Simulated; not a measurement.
# O7Be4Te, a composed functional: a self-consistent calculation at fixed positions

Program: an electronic-structure code (development build), plane waves with its own PAW datasets. The cell is strained, with displaced atoms. It was generated, and needn't be a real material.

## Input

Lengths are in Å, energies in eV and positions fractional. Keys for the starting density, mixing and convergence are left out.

```yaml
crystal:
  lattice:
    - [-0.000411, 3.716603, 3.716172]
    - [3.715773, -1.1e-05, 3.715772]
    - [3.715545, 3.715976, 0.000217]
  atoms:
    - { symbol: O, position: [0.753691, 0.752855, 0.752779] }
    - { symbol: O, position: [0.761042, 0.250084, 0.251013] }
    - { symbol: O, position: [0.741525, 0.264127, 0.743126] }
    - { symbol: O, position: [0.257593, 0.742613, 0.749608] }
    - { symbol: O, position: [0.238593, 0.74726, 0.262623] }
    - { symbol: O, position: [0.748308, 0.751831, 0.247] }
    - { symbol: O, position: [0.251909, 0.258604, 0.747462] }
    - { symbol: Be, position: [0.620807, 0.624685, 0.626033] }
    - { symbol: Be, position: [0.125067, 0.622859, 0.634594] }
    - { symbol: Be, position: [0.623216, 0.627873, 0.116125] }
    - { symbol: Be, position: [0.633149, 0.122851, 0.61444] }
    - { symbol: Te, position: [0.996541, 0.999903, 0.998989] }
kpoints:
  mp_grid: { grid: [4, 4, 4], shift: [0.0, 0.0, 0.0] }
magnetization:
  spin_polarized: false
scf:
  occupations: { method: fermi_dirac }
  lower_state_search: "off"
hamiltonian:
  pseudopotentials: { kind: paw }
  xc:
    exchange: { pbe: { weight: 1.0, kappa: 1.285, mu: 0.2536 } }
    correlation: lyp
basis:
  ecutwfc: 420
```

## Result

- Free energy: -11406.3975 eV per cell, -950.5331 eV per atom (its zero depends on the PAW datasets)
- Energy extrapolated to zero smearing: -11406.3975 eV per cell
- Valence electrons: 66
- k-points at the start of the run: 36
- Spin: not polarised

Electrons near each atom are the smooth valence density's integral over a sphere (radii in Å: O 0.95, Be 1.31, Te 1.40). The spheres may overlap, only waves up to 11 Å⁻¹ are summed, and the values aren't ionic charges.

| Atom | Electrons |
|---|---|
| O 1 | 6.05 |
| O 2 | 6.00 |
| O 3 | 5.98 |
| O 4 | 6.00 |
| O 5 | 5.97 |
| O 6 | 5.99 |
| O 7 | 5.96 |
| Be 8 | 5.08 |
| Be 9 | 5.30 |
| Be 10 | 4.81 |
| Be 11 | 5.01 |
| Te 12 | 15.72 |

Long-wave Fourier components of the smooth valence density, as the integral over the cell of the density times exp(-iG·r), in electrons:

| h k l | d, Å | Re | Im |
|---|---|---|---|
| 1 0 0 | 4.291 | 10.4 | 6.88 |
| 0 1 0 | 4.291 | 9.23 | 6.67 |
| 1 1 1 | 4.291 | 9.08 | -6.31 |
| 0 0 1 | 4.290 | 9.61 | 6.76 |
| 1 0 1 | 3.716 | 15.5 | -0.40 |
| 0 1 1 | 3.716 | 15.4 | -0.67 |
| 1 1 0 | 3.716 | 15.5 | 0.71 |
| 1 -1 0 | 2.628 | 3.96 | 0.33 |
| 2 1 1 | 2.628 | 3.88 | -1.17 |
| 1 0 -1 | 2.628 | 3.87 | 1.37 |
| 1 2 1 | 2.627 | 3.90 | 0.19 |
| 0 1 -1 | 2.627 | 4.00 | 0.82 |
| 1 1 2 | 2.627 | 3.90 | 0.34 |
| 2 0 1 | 2.241 | 7.44 | -3.03 |

This state isn't known to be the ground state.
